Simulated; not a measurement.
# DyBi, r2SCAN: a self-consistent calculation at fixed positions

Program: an electronic-structure code (development build), plane waves with its own PAW datasets. The cell is a slab in vacuum. It was generated, and needn't be a real material.

## Input

Lengths are in Å, energies in eV and positions fractional. Keys for the starting density, mixing and convergence are left out.

```yaml
crystal:
  lattice:
    - [5.302855, 0.0, 0.0]
    - [-2.30332, 5.072104, 0.0]
    - [0.0, 0.0, 18.12906836]
  atoms:
    - { symbol: Dy, position: [0.591954, 0.393833, 0.46886028] }
    - { symbol: Bi, position: [0.259875, 0.757015, 0.53113972] }
kpoints:
  mp_grid: { grid: [4, 4, 1], shift: [0.0, 0.0, 0.0] }
magnetization:
  spin_polarized: false
scf:
  occupations: { method: fermi_dirac }
  lower_state_search: standard
hamiltonian:
  pseudopotentials: { kind: paw }
  xc: r2scan
efield:
  axis: 3
  dipole_correction: true
  amplitude: 0.063
basis:
  ecutwfc: 500
```

## Result

- Free energy: -23023.5629 eV per cell, -11511.7815 eV per atom (its zero depends on the PAW datasets)
- Energy extrapolated to zero smearing: -23023.3502 eV per cell
- Valence electrons: 35
- k-points at the start of the run: 10
- Spin: not polarised

Electrons near each atom are the smooth valence density's integral over a sphere (radii in Å: Dy 1.40, Bi 1.40). The spheres may overlap, only waves up to 11 Å⁻¹ are summed, and the values aren't ionic charges.

| Atom | Electrons |
|---|---|
| Dy 1 | 17.65 |
| Bi 2 | 12.81 |

Long-wave Fourier components of the smooth valence density, as its integral over the cell times exp(-iG·r), in electrons:

| h k l | d, Å | Re | Im |
|---|---|---|---|
| 0 0 1 | 18.129 | -33.7 | -0.88 |
| 0 0 2 | 9.065 | 30.1 | 1.75 |
| 0 0 3 | 6.043 | -25.0 | -2.59 |
| 0 1 0 | 5.072 | -12.2 | 1.87 |
| 0 1 1 | 4.885 | 7.74 | 0.81 |
| 0 1 -1 | 4.885 | 15.9 | -4.22 |
| 1 0 0 | 4.828 | -14.0 | -2.87 |
| 1 0 1 | 4.666 | 17.4 | 5.10 |
| 1 0 -1 | 4.666 | 9.82 | 0.28 |
| 1 -1 0 | 4.564 | -6.18 | -14.5 |
| 0 0 4 | 4.532 | 19.2 | 3.40 |
| 1 -1 1 | 4.426 | 3.06 | 11.1 |
| 1 -1 -1 | 4.426 | 8.76 | 17.1 |
| 0 1 2 | 4.426 | -3.14 | -3.49 |

This state isn't known to be the ground state.
